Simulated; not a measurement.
# Cd2Hg2O4, a composed functional: a self-consistent calculation at fixed positions

Program: an electronic-structure code (development build), plane waves with its own PAW datasets. The cell is strained, with displaced atoms. It was generated, and needn't be a real material.

## Input

Lengths are in Å, energies in eV and positions fractional. Keys for the starting density, mixing and convergence are left out.

```yaml
crystal:
  lattice:
    - [3.075328, 5.307589, 0.048975]
    - [3.046946, -1.752936, -1.5e-05]
    - [0.108799, -0.041154, -6.061259]
  atoms:
    - { symbol: Cd, position: [0.013063, 0.996983, 0.008971] }
    - { symbol: Cd, position: [0.526763, 0.561648, 0.995315] }
    - { symbol: Hg, position: [0.280021, 0.745323, 0.523785] }
    - { symbol: Hg, position: [0.772615, 0.224728, 0.527363] }
    - { symbol: O, position: [0.182699, 0.53785, 0.251238] }
    - { symbol: O, position: [0.664275, 0.917768, 0.195823] }
    - { symbol: O, position: [0.340575, 0.937147, 0.784611] }
    - { symbol: O, position: [0.854183, 0.475963, 0.827395] }
kpoints:
  mp_grid: { grid: [3, 5, 3], shift: [0.0, 0.0, 0.0] }
magnetization:
  spin_polarized: false
scf:
  occupations: { method: fermi_dirac }
  lower_state_search: "off"
hamiltonian:
  pseudopotentials: { kind: paw }
  xc: { exchange: pbe, correlation: pbe }
basis:
  ecutwfc: 420
```

## Result

- Free energy: -46398.8043 eV per cell, -5799.8505 eV per atom (its zero depends on the PAW datasets)
- Energy extrapolated to zero smearing: -46398.7964 eV per cell
- Valence electrons: 104
- k-points at the start of the run: 23
- Spin: not polarised

Electrons near each atom are the smooth valence density's integral over a sphere (radii in Å: Cd 1.40, Hg 1.40, O 0.95). The spheres may overlap, only waves up to 11 Å⁻¹ are summed, and the values aren't ionic charges.

| Atom | Electrons |
|---|---|
| Cd 1 | 18.59 |
| Cd 2 | 18.88 |
| Hg 3 | 19.31 |
| Hg 4 | 18.45 |
| O 5 | 5.60 |
| O 6 | 5.54 |
| O 7 | 5.78 |
| O 8 | 5.57 |

Long-wave Fourier components of the smooth valence density, as its integral over the cell times exp(-iG·r), in electrons:

| h k l | d, Å | Re | Im |
|---|---|---|---|
| 1 0 0 | 6.134 | -0.81 | 1.05 |
| 0 0 1 | 6.061 | 6.75 | 4.55 |
| 1 0 -1 | 4.322 | 1.24 | 4.85 |
| 1 0 1 | 4.301 | 0.42 | 2.87 |
| 0 1 0 | 3.515 | 2.08 | 10.7 |
| 2 0 0 | 3.067 | -5.82 | 2.60 |
| 0 1 1 | 3.066 | 1.77 | 5.99 |
| 1 1 0 | 3.054 | 42.4 | -11.5 |
| 1 -1 0 | 3.045 | -7.38 | 10.4 |
| 0 0 2 | 3.031 | 36.0 | -5.78 |
| 0 1 -1 | 3.016 | -2.60 | 5.98 |
| 1 1 1 | 2.743 | 12.2 | -2.76 |
| 2 0 -1 | 2.742 | 59.3 | -10.2 |
| 1 -1 -1 | 2.742 | 33.6 | 2.42 |

This state isn't known to be the ground state.
